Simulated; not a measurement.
# Cr2Pb4, PBE: a self-consistent calculation at fixed positions

Program: an electronic-structure code (development build), plane waves with its own PAW datasets. The cell is strained, with displaced atoms. It was generated, and needn't be a real material.

## Input

Lengths are in Å, energies in eV and positions fractional. Keys for the starting density, mixing and convergence are left out.

```yaml
crystal:
  lattice:
    - [0.000125, 5.600385, -0.025515]
    - [7.065872, -2.800038, 0.015091]
    - [3.057256, 0.029152, -6.543388]
  atoms:
    - { symbol: Cr, position: [0.819573, 0.625248, 0.629002] }
    - { symbol: Cr, position: [0.167131, 0.363325, 0.364949] }
    - { symbol: Pb, position: [0.15587, 0.304737, 0.871264] }
    - { symbol: Pb, position: [0.854826, 0.707509, 0.104491] }
    - { symbol: Pb, position: [0.530137, 0.047388, 0.746811] }
    - { symbol: Pb, position: [0.49456, 0.948579, 0.251696] }
kpoints:
  mp_grid: { grid: [4, 3, 3], shift: [0.5, 0.0, 0.5] }
magnetization:
  spin_polarized: false
scf:
  occupations: { method: fermi_dirac }
  lower_state_search: "off"
hamiltonian:
  pseudopotentials: { kind: paw }
  xc: pbe
basis:
  ecutwfc: 420
```

## Result

- Free energy: -54368.9317 eV per cell, -9061.4886 eV per atom (its zero depends on the PAW datasets)
- Energy extrapolated to zero smearing: -54368.4905 eV per cell
- Valence electrons: 84
- k-points at the start of the run: 18
- Spin: not polarised

Electrons near each atom are the smooth valence density's integral over a sphere (radii in Å: Cr 1.40, Pb 1.40). The spheres may overlap, only waves up to 11 Å⁻¹ are summed, and the values aren't ionic charges.

| Atom | Electrons |
|---|---|
| Cr 1 | 12.55 |
| Cr 2 | 12.54 |
| Pb 3 | 11.84 |
| Pb 4 | 11.84 |
| Pb 5 | 11.83 |
| Pb 6 | 11.83 |

Long-wave Fourier components of the smooth valence density, as its integral over the cell times exp(-iG·r), in electrons:

| h k l | d, Å | Re | Im |
|---|---|---|---|
| 0 0 1 | 6.544 | 0.33 | 1.04 |
| 0 1 0 | 6.403 | -1.65 | -0.05 |
| 0 1 1 | 6.024 | 14.5 | 0.37 |
| 1 -1 0 | 5.138 | -0.27 | 2.05 |
| 1 0 0 | 5.124 | 2.09 | 1.72 |
| 1 0 1 | 4.434 | -3.92 | -0.35 |
| 1 -1 -1 | 4.401 | -4.67 | -0.81 |
| 0 1 -1 | 3.837 | -0.46 | 2.14 |
| 1 -1 1 | 3.757 | 12.0 | -0.22 |
| 1 0 -1 | 3.726 | 7.52 | 0.19 |
| 0 1 2 | 3.594 | 15.2 | 2.63 |
| 1 1 1 | 3.543 | 1.82 | 2.06 |
| 1 -2 -1 | 3.535 | 2.12 | 0.26 |
| 0 2 1 | 3.524 | 8.53 | 1.76 |

This state isn't known to be the ground state.
